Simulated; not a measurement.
# MgIn2, HSE06: a self-consistent calculation at fixed positions

Program: an electronic-structure code (development build), plane waves with its own PAW datasets. The cell is a known structure type with other elements put in, then strained and with its atoms displaced. It was generated, and needn't be a real material.

## Input

Lengths are in Å, energies in eV and positions fractional. Keys for the starting density, mixing and convergence are left out.

```yaml
crystal:
  lattice:
    - [0.001652, 3.938213, 0.002254]
    - [3.916622, 0.001652, -0.005336]
    - [1.965253, 1.967348, -4.483386]
  atoms:
    - { symbol: Mg, position: [0.021601, 0.013649, 0.977483] }
    - { symbol: In, position: [0.307932, 0.283747, 0.357079] }
    - { symbol: In, position: [0.673086, 0.674166, 0.671312] }
kpoints:
  mp_grid: { grid: [3, 3, 3], shift: [0, 0, 0] }
magnetization:
  spin_polarized: false
scf:
  occupations: { method: fermi_dirac }
hamiltonian:
  pseudopotentials: { kind: paw }
  xc: hse06
basis:
  ecutwfc: 420
```

## Result

The hybrid ran on the mesh above. Its free energy and density were then corrected to a 5×5×4 mesh, by adding the change that a PBE run showed between the two meshes.

- Free energy: -13127.5730 eV per cell, -4375.8577 eV per atom (its zero depends on the PAW datasets)
- Valence electrons: 36
- k-points at the start of the run: 14
- Spin: not polarised

Electrons near each atom are the smooth valence density's integral over a sphere (radii in Å: Mg 1.40, In 1.40). The spheres may overlap, only waves up to 11 Å⁻¹ are summed, and the values aren't ionic charges.

| Atom | Electrons |
|---|---|
| Mg 1 | 8.89 |
| In 2 | 11.49 |
| In 3 | 11.49 |

Long-wave Fourier components of the smooth valence density, as the integral over the cell of the density times exp(-iG·r), in electrons:

| h k l | d, Å | Re | Im |
|---|---|---|---|
| 0 0 1 | 4.482 | -2.75 | 2.15 |
| 1 0 0 | 3.607 | 0.40 | -1.47 |
| 1 0 1 | 3.604 | -1.69 | 0.32 |
| 0 1 1 | 3.593 | -2.83 | -0.02 |
| 0 1 0 | 3.585 | 1.77 | -1.44 |
| 1 1 1 | 2.778 | 20.4 | 0.85 |
| 1 -1 0 | 2.776 | 20.7 | -1.35 |
| 1 0 -1 | 2.382 | 17.6 | 0.01 |
| 1 0 2 | 2.379 | 18.0 | -0.47 |
| 0 1 2 | 2.379 | 18.0 | 0.69 |
| 0 1 -1 | 2.372 | 17.3 | 1.10 |
| 1 -1 -1 | 2.363 | 0.48 | -1.30 |
| 1 1 2 | 2.362 | 2.07 | 0.34 |
| 1 1 0 | 2.360 | -2.18 | -3.01 |

This state isn't known to be the ground state.
